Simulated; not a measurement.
# Se2O2Br2, a composed functional: a self-consistent calculation at fixed positions

Program: an electronic-structure code (development build), plane waves with its own PAW datasets. The cell is a known structure type with other elements put in, at an estimated volume. It was generated, and needn't be a real material.

## Input

Lengths are in Å, energies in eV and positions fractional. Keys for the starting density, mixing and convergence are left out.

```yaml
crystal:
  lattice:
    - [3.691373, 0.0, 0.0]
    - [0.0, 3.292059, 0.0]
    - [0.0, 0.0, 7.885078]
  atoms:
    - { symbol: Se, position: [0.0, 0.5, 0.113] }
    - { symbol: Se, position: [0.5, 0.0, 0.887] }
    - { symbol: O, position: [0.0, 0.0, 0.98] }
    - { symbol: O, position: [0.5, 0.5, 0.02] }
    - { symbol: Br, position: [0.0, 0.0, 0.336] }
    - { symbol: Br, position: [0.5, 0.5, 0.664] }
kpoints:
  mp_grid: { grid: [3, 4, 1], shift: [0, 0, 0] }
magnetization:
  spin_polarized: false
scf:
  occupations: { method: fermi_dirac }
hamiltonian:
  pseudopotentials: { kind: paw }
  xc:
    exchange: pbe
    correlation: pbe
    exx: { coeff: 0.186, omega: 0.241 }
basis:
  ecutwfc: 420
```

## Result

The hybrid ran on the mesh above. Its free energy and density were then corrected to a 5×6×3 mesh, by adding the change that a PBE run showed between the two meshes.

- Free energy: -17632.6353 eV per cell, -2938.7726 eV per atom (its zero depends on the PAW datasets)
- Valence electrons: 58
- k-points at the start of the run: 6
- Spin: not polarised

Electrons near each atom are the smooth valence density's integral over a sphere (radii in Å: Se 1.40, O 0.95, Br 1.40). The spheres may overlap, only waves up to 11 Å⁻¹ are summed, and the values aren't ionic charges.

| Atom | Electrons |
|---|---|
| Se 1 | 15.79 |
| Se 2 | 15.79 |
| O 3 | 5.86 |
| O 4 | 5.86 |
| Br 5 | 6.23 |
| Br 6 | 6.23 |

Long-wave Fourier components of the smooth valence density, as its integral over the cell times exp(-iG·r), in electrons:

| h k l | d, Å | Re | Im |
|---|---|---|---|
| 0 0 1 | 7.885 | 27.5 | 0.00 |
| 0 0 2 | 3.942 | 9.37 | 0.00 |
| 1 0 1 | 3.343 | 0.00 | -19.5 |
| 1 0 -1 | 3.343 | 0.00 | 19.5 |
| 0 1 1 | 3.038 | 0.00 | 10.2 |
| 0 1 -1 | 3.038 | 0.00 | -10.2 |
| 1 0 2 | 2.695 | 0.00 | -13.8 |
| 1 0 -2 | 2.695 | 0.00 | 13.8 |
| 0 0 3 | 2.628 | 1.29 | 0.00 |
| 0 1 2 | 2.527 | 0.00 | 24.3 |
| 0 1 -2 | 2.527 | 0.00 | -24.3 |
| 1 1 0 | 2.457 | -7.55 | 0.00 |
| 1 -1 0 | 2.457 | -7.55 | 0.00 |
| 1 1 1 | 2.346 | -7.97 | 0.00 |

This state isn't known to be the ground state.
